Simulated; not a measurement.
# N2Br2H8, a composed functional: a self-consistent calculation at fixed positions

Program: an electronic-structure code (development build), plane waves with its own PAW datasets. The cell is strained, with displaced atoms. It was generated, and needn't be a real material.

## Input

Lengths are in Å, energies in eV and positions fractional. Keys for the starting density, mixing and convergence are left out.

```yaml
crystal:
  lattice:
    - [5.901443, 6.2e-05, 0.000123]
    - [6.2e-05, 5.901813, -0.000631]
    - [8.8e-05, -0.000448, 4.19032]
  atoms:
    - { symbol: "N", position: [0.993962, 0.983928, 0.999556] }
    - { symbol: "N", position: [0.500919, 0.499627, 0.965323] }
    - { symbol: Br, position: [0.017129, 0.504814, 0.478035] }
    - { symbol: Br, position: [0.503113, 0.008159, 0.535495] }
    - { symbol: H, position: [0.000523, 0.152252, 0.177295] }
    - { symbol: H, position: [0.340904, 0.513317, 0.118972] }
    - { symbol: H, position: [0.019924, 0.84401, 0.174555] }
    - { symbol: H, position: [0.656976, 0.503888, 0.149663] }
    - { symbol: H, position: [0.493221, 0.360953, 0.853107] }
    - { symbol: H, position: [0.847934, 0.992373, 0.877018] }
    - { symbol: H, position: [0.48917, 0.629301, 0.890473] }
    - { symbol: H, position: [0.154708, 0.992259, 0.842884] }
kpoints:
  mp_grid: { grid: [3, 3, 4], shift: [0.0, 0.0, 0.0] }
magnetization:
  spin_polarized: false
scf:
  occupations: { method: tetrahedron }
  lower_state_search: "off"
hamiltonian:
  pseudopotentials: { kind: paw }
  xc: { exchange: pbe, correlation: lda }
basis:
  ecutwfc: 420
```

## Result

- Free energy: -6561.7711 eV per cell, -546.8143 eV per atom (its zero depends on the PAW datasets)
- Valence electrons: 32
- k-points at the start of the run: 19
- Spin: not polarised

Electrons near each atom are the smooth valence density's integral over a sphere (radii in Å: N 1.02, Br 1.40, H 0.66). The spheres may overlap, only waves up to 11 Å⁻¹ are summed, and the values aren't ionic charges.

| Atom | Electrons |
|---|---|
| N 1 | 5.34 |
| N 2 | 5.69 |
| Br 3 | 6.08 |
| Br 4 | 6.11 |
| H 5 | 0.64 |
| H 6 | 0.75 |
| H 7 | 0.79 |
| H 8 | 0.67 |
| H 9 | 1.09 |
| H 10 | 0.97 |
| H 11 | 1.40 |
| H 12 | 0.73 |

Long-wave Fourier components of the smooth valence density, as its integral over the cell times exp(-iG·r), in electrons:

| h k l | d, Å | Re | Im |
|---|---|---|---|
| 0 1 0 | 5.902 | -0.13 | 0.46 |
| 1 0 0 | 5.901 | -0.04 | -0.51 |
| 0 0 1 | 4.190 | 2.43 | 1.08 |
| 1 1 0 | 4.173 | 2.37 | 1.53 |
| 1 -1 0 | 4.173 | 2.17 | -0.10 |
| 0 1 -1 | 3.417 | -0.32 | -0.52 |
| 1 0 1 | 3.417 | -0.20 | -2.62 |
| 1 0 -1 | 3.417 | -0.23 | 3.41 |
| 0 1 1 | 3.416 | -0.07 | 1.70 |
| 1 -1 1 | 2.957 | 13.9 | 0.41 |
| 1 1 -1 | 2.957 | 14.0 | -0.50 |
| 1 1 1 | 2.957 | 13.7 | 0.44 |
| 1 -1 -1 | 2.957 | 13.7 | -0.74 |
| 0 2 0 | 2.951 | 14.0 | 0.19 |

This state isn't known to be the ground state.
